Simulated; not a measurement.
# Cu2La2Se2O2, a composed functional +U: a self-consistent calculation at fixed positions

Program: an electronic-structure code (development build), plane waves with its own PAW datasets. The cell is strained, with displaced atoms. It was generated, and needn't be a real material.

## Input

Lengths are in Å, energies in eV and positions fractional. Keys for the starting density, mixing and convergence are left out.

```yaml
crystal:
  lattice:
    - [4.083261, 0.025703, 0.00107]
    - [0.025703, 4.133774, -0.015057]
    - [0.002315, -0.032569, 8.888101]
  atoms:
    - { symbol: Cu, position: [0.292441, 0.726701, 0.517427] }
    - { symbol: Cu, position: [0.735735, 0.243368, 0.510964] }
    - { symbol: La, position: [0.279299, 0.209203, 0.13558] }
    - { symbol: La, position: [0.761417, 0.757375, 0.87786] }
    - { symbol: Se, position: [0.275613, 0.268368, 0.678966] }
    - { symbol: Se, position: [0.816493, 0.787905, 0.324347] }
    - { symbol: O, position: [0.28616, 0.79107, 0.985503] }
    - { symbol: O, position: [0.752721, 0.263513, 0.994544] }
kpoints:
  mp_grid: { grid: [5, 4, 2], shift: [0.5, 0.0, 0.5] }
magnetization:
  spin_polarized: false
scf:
  occupations: { method: fermi_dirac }
  lower_state_search: "off"
hamiltonian:
  pseudopotentials: { kind: paw }
  xc: { exchange: r2scan, correlation: pbe }
  hubbard: { projectors: atomic, sites: [{ species: Cu, l: d, u_eff: 1.22 }] }
basis:
  ecutwfc: 500
```

## Result

- Free energy: -37893.6815 eV per cell, -4736.7102 eV per atom (its zero depends on the PAW datasets)
- Energy extrapolated to zero smearing: -37893.6815 eV per cell
- Valence electrons: 104
- k-points at the start of the run: 20
- Spin: not polarised

Electrons near each atom are the smooth valence density's integral over a sphere (radii in Å: Cu 1.40, La 1.40, Se 1.40, O 0.95). The spheres may overlap, only waves up to 11 Å⁻¹ are summed, and the values aren't ionic charges.

| Atom | Electrons |
|---|---|
| Cu 1 | 18.42 |
| Cu 2 | 18.43 |
| La 3 | 8.26 |
| La 4 | 8.37 |
| Se 5 | 15.22 |
| Se 6 | 15.13 |
| O 7 | 5.84 |
| O 8 | 5.79 |

Eigenvalues of the Hubbard occupation matrices (for one spin):

- Cu 1 3d: 0.98 0.99 0.99 0.99 0.99
- Cu 2 3d: 0.98 0.99 0.99 0.99 0.99

Long-wave Fourier components of the smooth valence density, as its integral over the cell times exp(-iG·r), in electrons:

| h k l | d, Å | Re | Im |
|---|---|---|---|
| 0 0 1 | 8.888 | -25.1 | 3.61 |
| 0 0 2 | 4.444 | 26.6 | -4.12 |
| 0 1 0 | 4.133 | 2.61 | -0.39 |
| 1 0 0 | 4.083 | -4.38 | -0.15 |
| 0 1 -1 | 3.759 | -10.2 | 5.30 |
| 0 1 1 | 3.737 | 16.1 | -4.51 |
| 1 0 1 | 3.711 | 16.9 | -5.73 |
| 1 0 -1 | 3.709 | -11.4 | 6.11 |
| 0 1 -2 | 3.038 | 22.9 | -2.21 |
| 0 1 2 | 3.016 | -25.9 | 3.37 |
| 1 0 2 | 3.007 | -32.5 | 9.11 |
| 1 0 -2 | 3.006 | 17.5 | -4.46 |
| 0 0 3 | 2.963 | -3.78 | 9.53 |
| 1 1 0 | 2.923 | 10.7 | 7.28 |

This state isn't known to be the ground state.
